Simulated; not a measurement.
# Ni2Ti2O6, PBE: a self-consistent calculation at fixed positions

Program: an electronic-structure code (development build), plane waves with its own PAW datasets. The cell is strained, with displaced atoms. It was generated, and needn't be a real material.

## Input

Lengths are in Å, energies in eV and positions fractional. Keys for the starting density, mixing and convergence are left out.

```yaml
crystal:
  lattice:
    - [2.546341, 4.30605, 0.036053]
    - [-2.540662, 4.302771, 0.038991]
    - [-0.004577, -2.830023, 4.584892]
  atoms:
    - { symbol: Ni, position: [0.373209, 0.360185, 0.051615] }
    - { symbol: Ni, position: [0.593166, 0.648157, 0.895936] }
    - { symbol: Ti, position: [0.105668, 0.178477, 0.440178] }
    - { symbol: Ti, position: [0.889598, 0.876659, 0.569193] }
    - { symbol: O, position: [0.545738, 0.007907, 0.767903] }
    - { symbol: O, position: [0.224045, 0.564041, 0.683711] }
    - { symbol: O, position: [0.007919, 0.238612, 0.796662] }
    - { symbol: O, position: [0.414392, 0.014692, 0.211147] }
    - { symbol: O, position: [0.772835, 0.426132, 0.203721] }
    - { symbol: O, position: [0.111035, 0.758217, 0.311681] }
kpoints:
  mp_grid: { grid: [4, 4, 4], shift: [0.5, 0.0, 0.5] }
magnetization:
  spin_polarized: false
scf:
  occupations: { method: fermi_dirac }
  lower_state_search: "off"
hamiltonian:
  pseudopotentials: { kind: paw }
  xc: pbe
basis:
  ecutwfc: 420
```

## Result

- Free energy: -20085.5876 eV per cell, -2008.5588 eV per atom (its zero depends on the PAW datasets)
- Energy extrapolated to zero smearing: -20085.4395 eV per cell
- Valence electrons: 96
- k-points at the start of the run: 32
- Spin: not polarised

Electrons near each atom are the smooth valence density's integral over a sphere (radii in Å: Ni 1.38, Ti 1.40, O 0.95). The spheres may overlap, only waves up to 11 Å⁻¹ are summed, and the values aren't ionic charges.

| Atom | Electrons |
|---|---|
| Ni 1 | 18.13 |
| Ni 2 | 17.92 |
| Ti 3 | 11.97 |
| Ti 4 | 12.20 |
| O 5 | 5.68 |
| O 6 | 5.86 |
| O 7 | 5.74 |
| O 8 | 5.62 |
| O 9 | 5.72 |
| O 10 | 5.75 |

Long-wave Fourier components of the smooth valence density, as the integral over the cell of the density times exp(-iG·r), in electrons:

| h k l | d, Å | Re | Im |
|---|---|---|---|
| 0 0 1 | 4.609 | 11.0 | 5.04 |
| 1 0 0 | 4.187 | -8.28 | -7.10 |
| 0 1 0 | 4.185 | -6.99 | -2.26 |
| 1 1 -1 | 4.089 | -5.40 | -2.55 |
| 1 0 -1 | 3.688 | -23.2 | 3.78 |
| 1 1 0 | 3.683 | -4.55 | -1.62 |
| 0 1 -1 | 3.682 | -11.4 | -3.67 |
| 0 1 1 | 2.726 | -28.2 | -4.86 |
| 1 0 1 | 2.724 | -36.4 | -2.46 |
| 1 1 -2 | 2.673 | -27.3 | 6.95 |
| 1 -1 0 | 2.543 | 22.5 | 4.89 |
| 2 1 -1 | 2.501 | 22.5 | 1.44 |
| 1 2 -1 | 2.498 | 28.8 | -4.87 |
| 1 1 1 | 2.345 | 0.89 | -4.19 |

This state isn't known to be the ground state. Spin polarisation was switched off, and a magnetic state may lie much lower.
